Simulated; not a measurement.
# Au6Sn5Si2, PBE: a self-consistent calculation at fixed positions

Program: an electronic-structure code (development build), plane waves with its own PAW datasets. The cell is a known structure type with other elements put in, then strained and with its atoms displaced. It was generated, and needn't be a real material.

## Input

Lengths are in Å, energies in eV and positions fractional. Keys for the starting density, mixing and convergence are left out.

```yaml
crystal:
  lattice:
    - [6.99962, -0.005354, -0.0034]
    - [-3.504447, 6.150986, 0.039015]
    - [-0.002886, 0.036563, 6.090006]
  atoms:
    - { symbol: Au, position: [0.256183, 0.001178, 0.29599] }
    - { symbol: Au, position: [0.696219, 0.738999, 0.768432] }
    - { symbol: Au, position: [0.025034, 0.266563, 0.259796] }
    - { symbol: Au, position: [0.272951, 0.017948, 0.733547] }
    - { symbol: Au, position: [0.736546, 0.779649, 0.223648] }
    - { symbol: Au, position: [0.001032, 0.259684, 0.76865] }
    - { symbol: Sn, position: [0.351162, 0.661022, 0.504841] }
    - { symbol: Sn, position: [0.661481, 0.333927, 0.550924] }
    - { symbol: Sn, position: [0.941436, 0.566833, 0.978652] }
    - { symbol: Sn, position: [0.586131, 0.021322, 0.001192] }
    - { symbol: Sn, position: [0.398884, 0.412135, 0.990804] }
    - { symbol: Si, position: [0.997876, 0.96389, 0.030783] }
    - { symbol: Si, position: [0.003341, 0.002291, 0.467902] }
kpoints:
  mp_grid: { grid: [3, 3, 3], shift: [0.5, 0.0, 0.5] }
magnetization:
  spin_polarized: false
scf:
  occupations: { method: cold, width: 0.0351 }
  lower_state_search: "off"
hamiltonian:
  pseudopotentials: { kind: paw }
  xc: pbe
basis:
  ecutwfc: 420
```

## Result

- Free energy: -110282.5140 eV per cell, -8483.2703 eV per atom (its zero depends on the PAW datasets)
- Energy extrapolated to zero smearing: -110282.5134 eV per cell
- Valence electrons: 192
- k-points at the start of the run: 14
- Spin: not polarised

Electrons near each atom are the smooth valence density's integral over a sphere (radii in Å: Au 1.40, Sn 1.40, Si 1.40). The spheres may overlap, only waves up to 11 Å⁻¹ are summed, and the values aren't ionic charges.

| Atom | Electrons |
|---|---|
| Au 1 | 18.32 |
| Au 2 | 18.11 |
| Au 3 | 18.14 |
| Au 4 | 18.10 |
| Au 5 | 18.43 |
| Au 6 | 18.01 |
| Sn 7 | 12.16 |
| Sn 8 | 12.15 |
| Sn 9 | 12.29 |
| Sn 10 | 12.30 |
| Sn 11 | 12.34 |
| Si 12 | 4.79 |
| Si 13 | 4.77 |

Long-wave Fourier components of the smooth valence density, as its integral over the cell times exp(-iG·r), in electrons:

| h k l | d, Å | Re | Im |
|---|---|---|---|
| 0 1 0 | 6.148 | 16.7 | -4.81 |
| 0 0 1 | 6.090 | 11.5 | 5.83 |
| 1 -1 0 | 6.087 | 19.4 | 6.02 |
| 1 0 0 | 6.079 | 6.99 | 0.31 |
| 0 1 1 | 4.353 | 0.65 | -6.12 |
| 1 -1 -1 | 4.320 | 1.88 | 8.25 |
| 1 0 1 | 4.313 | 0.34 | 5.85 |
| 0 1 -1 | 4.301 | -6.51 | 8.22 |
| 1 0 -1 | 4.291 | 7.90 | 19.9 |
| 1 -1 1 | 4.290 | 9.97 | -0.34 |
| 1 -2 0 | 3.539 | -9.75 | -40.2 |
| 1 1 0 | 3.535 | -25.1 | -41.3 |
| 2 -1 0 | 3.500 | -20.3 | 28.4 |
| 1 -2 -1 | 3.075 | -29.1 | 14.8 |

This state isn't known to be the ground state.
